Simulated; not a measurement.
# Ge2F4, LDA with spin-orbit coupling: a self-consistent calculation at fixed positions

Program: an electronic-structure code (development build), plane waves with its own PAW datasets. The cell is a known structure type with other elements put in, at an estimated volume. It was generated, and needn't be a real material.

## Input

Lengths are in Å, energies in eV and positions fractional. Keys for the starting density, mixing and convergence are left out.

```yaml
crystal:
  lattice:
    - [4.788981, 0.0, 0.0]
    - [0.0, 4.788981, 0.0]
    - [0.0, 0.0, 3.189872]
  atoms:
    - { symbol: Ge, position: [0.0, 0.0, 0.0] }
    - { symbol: Ge, position: [0.5, 0.5, 0.5] }
    - { symbol: F, position: [0.3024, 0.3024, 0.0] }
    - { symbol: F, position: [0.1976, 0.8024, 0.5] }
    - { symbol: F, position: [0.6976, 0.6976, 0.0] }
    - { symbol: F, position: [0.8024, 0.1976, 0.5] }
kpoints:
  mp_grid: { grid: [4, 4, 6], shift: [0.5, 0.5, 0.5] }
magnetization:
  noncollinear: true
  spin_orbit: true
scf:
  occupations: { method: gaussian, width: 0.0329 }
hamiltonian:
  pseudopotentials: { kind: paw_fr }
  xc: lda
basis:
  ecutwfc: 420
```

## Result

- Free energy: -11605.6902 eV per cell, -1934.2817 eV per atom (its zero depends on the PAW datasets)
- Energy extrapolated to zero smearing: -11605.6902 eV per cell
- Valence electrons: 56
- k-points at the start of the run: 9
- Spin: spinor wavefunctions, with every site's spin moment under 0.01 μB

Electrons near each atom are the smooth valence density's integral over a sphere (radii in Å: Ge 1.40, F 0.96). The spheres may overlap, only waves up to 11 Å⁻¹ are summed, and the values aren't ionic charges.

| Atom | Electrons |
|---|---|
| Ge 1 | 13.18 |
| Ge 2 | 13.18 |
| F 3 | 6.75 |
| F 4 | 6.75 |
| F 5 | 6.75 |
| F 6 | 6.75 |

Long-wave Fourier components of the smooth valence density, as its integral over the cell times exp(-iG·r), in electrons:

| h k l | d, Å | Re | Im |
|---|---|---|---|
| 1 1 0 | 3.386 | 22.8 | 0.00 |
| 1 -1 0 | 3.386 | 22.8 | 0.00 |
| 0 1 1 | 2.655 | 11.4 | 0.00 |
| 0 1 -1 | 2.655 | 11.4 | 0.00 |
| 1 0 1 | 2.655 | 11.4 | 0.00 |
| 1 0 -1 | 2.655 | 11.4 | 0.00 |
| 0 2 0 | 2.394 | 1.97 | 0.00 |
| 2 0 0 | 2.394 | 1.97 | 0.00 |
| 1 1 1 | 2.322 | -16.5 | 0.00 |
| 1 1 -1 | 2.322 | -16.5 | 0.00 |
| 1 -1 1 | 2.322 | 16.5 | 0.00 |
| 1 -1 -1 | 2.322 | 16.5 | 0.00 |
| 1 2 0 | 2.142 | 9.88 | 0.00 |
| 1 -2 0 | 2.142 | -9.88 | 0.00 |

This state isn't known to be the ground state.
